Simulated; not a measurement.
# CaAl2Ge2, a composed functional: a self-consistent calculation at fixed positions

Program: an electronic-structure code (development build), plane waves with its own PAW datasets. The cell is a known structure type with other elements put in, at an estimated volume, with no exact symmetry. It was generated, and needn't be a real material.

## Input

Lengths are in Å, energies in eV and positions fractional. Keys for the starting density, mixing and convergence are left out.

```yaml
crystal:
  lattice:
    - [2.11059223, 3.59485035, -0.0139168]
    - [-2.10054055, 3.58904724, -0.04453831]
    - [0.05297615, -0.05838593, 7.19089849]
  atoms:
    - { symbol: Ca, position: [0.995454, 0.970634, 0.003251] }
    - { symbol: Al, position: [0.304893, 0.371018, 0.63916] }
    - { symbol: Al, position: [0.677354, 0.649947, 0.357929] }
    - { symbol: Ge, position: [0.308504, 0.303825, 0.269667] }
    - { symbol: Ge, position: [0.681486, 0.662772, 0.747137] }
kpoints:
  mp_grid: { grid: [5, 5, 3], shift: [0.5, 0.0, 0.5] }
magnetization:
  spin_polarized: false
scf:
  occupations: { method: gaussian, width: 0.0186 }
  lower_state_search: "off"
hamiltonian:
  pseudopotentials: { kind: paw }
  xc: { exchange: r2scan, correlation: pbe }
basis:
  ecutwfc: 500
```

## Result

- Free energy: -11509.5405 eV per cell, -2301.9081 eV per atom (its zero depends on the PAW datasets)
- Energy extrapolated to zero smearing: -11509.5405 eV per cell
- Valence electrons: 44
- k-points at the start of the run: 38
- Spin: not polarised

Electrons near each atom are the smooth valence density's integral over a sphere (radii in Å: Ca 1.40, Al 1.40, Ge 1.40). The spheres may overlap, only waves up to 11 Å⁻¹ are summed, and the values aren't ionic charges.

| Atom | Electrons |
|---|---|
| Ca 1 | 8.44 |
| Al 2 | 2.07 |
| Al 3 | 2.08 |
| Ge 4 | 13.30 |
| Ge 5 | 13.25 |

Long-wave Fourier components of the smooth valence density, as its integral over the cell times exp(-iG·r), in electrons:

| h k l | d, Å | Re | Im |
|---|---|---|---|
| 0 0 1 | 7.190 | 4.06 | -0.08 |
| 1 0 0 | 3.637 | -2.70 | -0.12 |
| 0 1 0 | 3.628 | -4.07 | 0.27 |
| 0 0 2 | 3.595 | -15.2 | 1.97 |
| 1 1 0 | 3.592 | -8.78 | -0.59 |
| 0 1 -1 | 3.267 | 24.5 | 4.23 |
| 1 0 1 | 3.251 | -11.1 | 0.53 |
| 1 0 -1 | 3.240 | 24.6 | 1.89 |
| 1 1 -1 | 3.234 | -6.95 | -1.31 |
| 0 1 1 | 3.212 | -10.6 | 0.00 |
| 1 1 1 | 3.192 | 21.2 | 2.46 |
| 0 1 -2 | 2.581 | 10.2 | 2.15 |
| 1 0 2 | 2.562 | 13.6 | -0.76 |
| 1 1 -2 | 2.562 | 17.5 | 4.47 |

This state isn't known to be the ground state.
